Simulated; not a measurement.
# Ca2HfO2Br2, a composed functional: a self-consistent calculation at fixed positions

Program: an electronic-structure code (development build), plane waves with its own PAW datasets. The cell is a known structure type with other elements put in, at an estimated volume. It was generated, and needn't be a real material.

## Input

Lengths are in Å, energies in eV and positions fractional. Keys for the starting density, mixing and convergence are left out.

```yaml
crystal:
  lattice:
    - [0.0, 3.930454, 0.0]
    - [3.930454, 0.0, 0.0]
    - [1.965227, 1.965227, -8.438019]
  atoms:
    - { symbol: Ca, position: [0.395, 0.395, 0.21] }
    - { symbol: Ca, position: [0.605, 0.605, 0.79] }
    - { symbol: Hf, position: [0.0, 0.0, 0.0] }
    - { symbol: O, position: [0.5, 0.0, 0.0] }
    - { symbol: O, position: [0.0, 0.5, 0.0] }
    - { symbol: Br, position: [0.147, 0.147, 0.706] }
    - { symbol: Br, position: [0.853, 0.853, 0.294] }
kpoints:
  mp_grid: { grid: [3, 3, 1], shift: [0, 0, 0] }
magnetization:
  spin_polarized: false
scf:
  occupations: { method: fermi_dirac }
hamiltonian:
  pseudopotentials: { kind: paw }
  xc:
    exchange: pbe
    correlation: pbe
    exx: { coeff: 0.19, omega: 0.187 }
basis:
  ecutwfc: 420
```

## Result

The hybrid ran on the mesh above. Its free energy and density were then corrected to a 5×5×2 mesh, by adding the change that a PBE run showed between the two meshes.

- Free energy: -26067.5616 eV per cell, -3723.9374 eV per atom (its zero depends on the PAW datasets)
- Valence electrons: 72
- k-points at the start of the run: 4
- Spin: not polarised

Electrons near each atom are the smooth valence density's integral over a sphere (radii in Å: Ca 1.40, Hf 1.40, O 0.95, Br 1.40). The spheres may overlap, only waves up to 11 Å⁻¹ are summed, and the values aren't ionic charges.

| Atom | Electrons |
|---|---|
| Ca 1 | 8.55 |
| Ca 2 | 8.55 |
| Hf 3 | 25.23 |
| O 4 | 5.87 |
| O 5 | 5.87 |
| Br 6 | 6.34 |
| Br 7 | 6.34 |

Long-wave Fourier components of the smooth valence density, as its integral over the cell times exp(-iG·r), in electrons:

| h k l | d, Å | Re | Im |
|---|---|---|---|
| 0 0 1 | 8.438 | 37.2 | 0.00 |
| 0 0 2 | 4.219 | 11.3 | 0.00 |
| 0 1 0 | 3.828 | 14.3 | 0.00 |
| 0 1 1 | 3.828 | 14.3 | 0.00 |
| 1 0 0 | 3.828 | 14.3 | 0.00 |
| 1 0 1 | 3.828 | 14.3 | 0.00 |
| 0 1 2 | 3.222 | 16.9 | 0.00 |
| 0 1 -1 | 3.222 | 16.9 | 0.00 |
| 1 0 2 | 3.222 | 16.9 | 0.00 |
| 1 0 -1 | 3.222 | 16.9 | 0.00 |
| 0 0 3 | 2.813 | 21.6 | 0.00 |
| 1 1 1 | 2.779 | 23.3 | 0.00 |
| 1 -1 0 | 2.779 | 23.3 | 0.00 |
| 1 1 0 | 2.640 | 9.06 | 0.00 |

This state isn't known to be the ground state.
